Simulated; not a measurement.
# Na4Te4Zn2, a composed functional: a self-consistent calculation at fixed positions

Program: an electronic-structure code (development build), plane waves with its own PAW datasets. The cell is a known structure type with other elements put in, then strained and with its atoms displaced. It was generated, and needn't be a real material.

## Input

Lengths are in Å, energies in eV and positions fractional. Keys for the starting density, mixing and convergence are left out.

```yaml
crystal:
  lattice:
    - [0.036778, -0.024167, 6.398199]
    - [7.129358, 0.020394, 0.041023]
    - [3.565752, 6.816238, -3.204312]
  atoms:
    - { symbol: Na, position: [0.133843, 0.193064, 0.281349] }
    - { symbol: Na, position: [0.834743, 0.829274, 0.705707] }
    - { symbol: Na, position: [0.360998, 0.491376, 0.699184] }
    - { symbol: Na, position: [0.652614, 0.525938, 0.296027] }
    - { symbol: Te, position: [0.894964, 0.277903, 0.796957] }
    - { symbol: Te, position: [0.094841, 0.716522, 0.194108] }
    - { symbol: Te, position: [0.589509, 0.068185, 0.20916] }
    - { symbol: Te, position: [0.399004, 0.921201, 0.799382] }
    - { symbol: Zn, position: [0.228117, 0.018185, 0.979505] }
    - { symbol: Zn, position: [0.749014, 0.994138, 0.00411] }
kpoints:
  mp_grid: { grid: [3, 3, 3], shift: [0.5, 0.0, 0.5] }
magnetization:
  spin_polarized: false
scf:
  occupations: { method: fermi_dirac }
  lower_state_search: "off"
hamiltonian:
  pseudopotentials: { kind: paw }
  xc: { exchange: rpbe, correlation: lda }
basis:
  ecutwfc: 420
```

## Result

- Free energy: -40916.8850 eV per cell, -4091.6885 eV per atom (its zero depends on the PAW datasets)
- Energy extrapolated to zero smearing: -40916.8850 eV per cell
- Valence electrons: 124
- k-points at the start of the run: 14
- Spin: not polarised

Electrons near each atom are the smooth valence density's integral over a sphere (radii in Å: Na 1.40, Te 1.40, Zn 1.40). The spheres may overlap, only waves up to 11 Å⁻¹ are summed, and the values aren't ionic charges.

| Atom | Electrons |
|---|---|
| Na 1 | 8.13 |
| Na 2 | 8.14 |
| Na 3 | 8.12 |
| Na 4 | 8.13 |
| Te 5 | 14.41 |
| Te 6 | 14.36 |
| Te 7 | 14.33 |
| Te 8 | 14.36 |
| Zn 9 | 11.79 |
| Zn 10 | 11.72 |

Long-wave Fourier components of the smooth valence density, as its integral over the cell times exp(-iG·r), in electrons:

| h k l | d, Å | Re | Im |
|---|---|---|---|
| 0 0 1 | 6.794 | 30.2 | 0.90 |
| 0 1 1 | 6.328 | 31.7 | 1.59 |
| 0 1 0 | 6.298 | 32.0 | 0.33 |
| 1 0 -1 | 5.805 | 2.09 | -0.12 |
| 1 0 0 | 5.771 | 0.58 | 1.35 |
| 1 1 0 | 4.789 | -1.51 | -1.31 |
| 1 -1 -1 | 4.734 | 2.36 | -1.22 |
| 1 1 -1 | 3.918 | -17.5 | -3.75 |
| 1 1 1 | 3.911 | 15.9 | 3.02 |
| 1 -1 -2 | 3.902 | 14.9 | -0.68 |
| 1 -1 0 | 3.867 | -13.0 | 2.49 |
| 0 1 2 | 3.833 | 24.3 | 2.66 |
| 0 1 -1 | 3.813 | 25.2 | -1.99 |
| 1 0 -2 | 3.710 | 1.40 | -0.23 |

This state isn't known to be the ground state.
